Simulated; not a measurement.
# Be, r2SCAN: a self-consistent calculation at fixed positions

Program: an electronic-structure code (development build), plane waves with its own PAW datasets. The system is an isolated atom, molecule or cluster in a periodic box.

## Input

Lengths are in Å, energies in eV and positions fractional. Keys for the starting density, mixing and convergence are left out.

```yaml
crystal:
  lattice:
    - [8.846588, 0.0, 0.0]
    - [0.0, 11.320335, 0.0]
    - [0.0, 0.0, 9.743255]
  atoms:
    - { symbol: Be, position: [0.11446, 0.188094, 0.572511] }
kpoints:
  mp_grid: { grid: [1, 1, 1], shift: [0.0, 0.0, 0.0] }
magnetization:
  spin_polarized: false
scf:
  occupations: { method: methfessel_paxton, width: 0.0921 }
  lower_state_search: "off"
hamiltonian:
  pseudopotentials: { kind: paw }
  xc: r2scan
basis:
  ecutwfc: 500
```

## Result

- Free energy: -89.5411 eV per cell, -89.5411 eV per atom (its zero depends on the PAW datasets)
- Energy extrapolated to zero smearing: -89.5411 eV per cell
- Valence electrons: 2
- k-points at the start of the run: 1
- Spin: not polarised

Electrons near each atom are the smooth valence density's integral over a sphere (radii in Å: Be 1.31). The spheres may overlap, only waves up to 11 Å⁻¹ are summed, and the values aren't ionic charges.

| Atom | Electrons |
|---|---|
| Be 1 | 1.02 |

Long-wave Fourier components of the smooth valence density, as its integral over the cell times exp(-iG·r), in electrons:

| h k l | d, Å | Re | Im |
|---|---|---|---|
| 0 1 0 | 11.320 | 0.68 | -1.65 |
| 0 0 1 | 9.743 | -1.53 | 0.75 |
| 1 0 0 | 8.847 | 1.24 | -1.09 |
| 0 1 1 | 7.385 | 0.10 | 1.52 |
| 0 1 -1 | 7.385 | -1.14 | 1.01 |
| 1 1 0 | 6.971 | -0.48 | -1.39 |
| 1 -1 0 | 6.971 | 1.32 | 0.66 |
| 1 0 1 | 6.550 | -0.55 | 1.30 |
| 1 0 -1 | 6.550 | -1.36 | 0.37 |
| 1 1 1 | 5.669 | 0.89 | 0.89 |
| 1 1 -1 | 5.669 | -0.16 | 1.25 |
| 1 -1 1 | 5.669 | -1.26 | -0.01 |
| 1 -1 -1 | 5.669 | -0.77 | -1.00 |
| 0 2 0 | 5.660 | -0.90 | -0.89 |

This state isn't known to be the ground state.
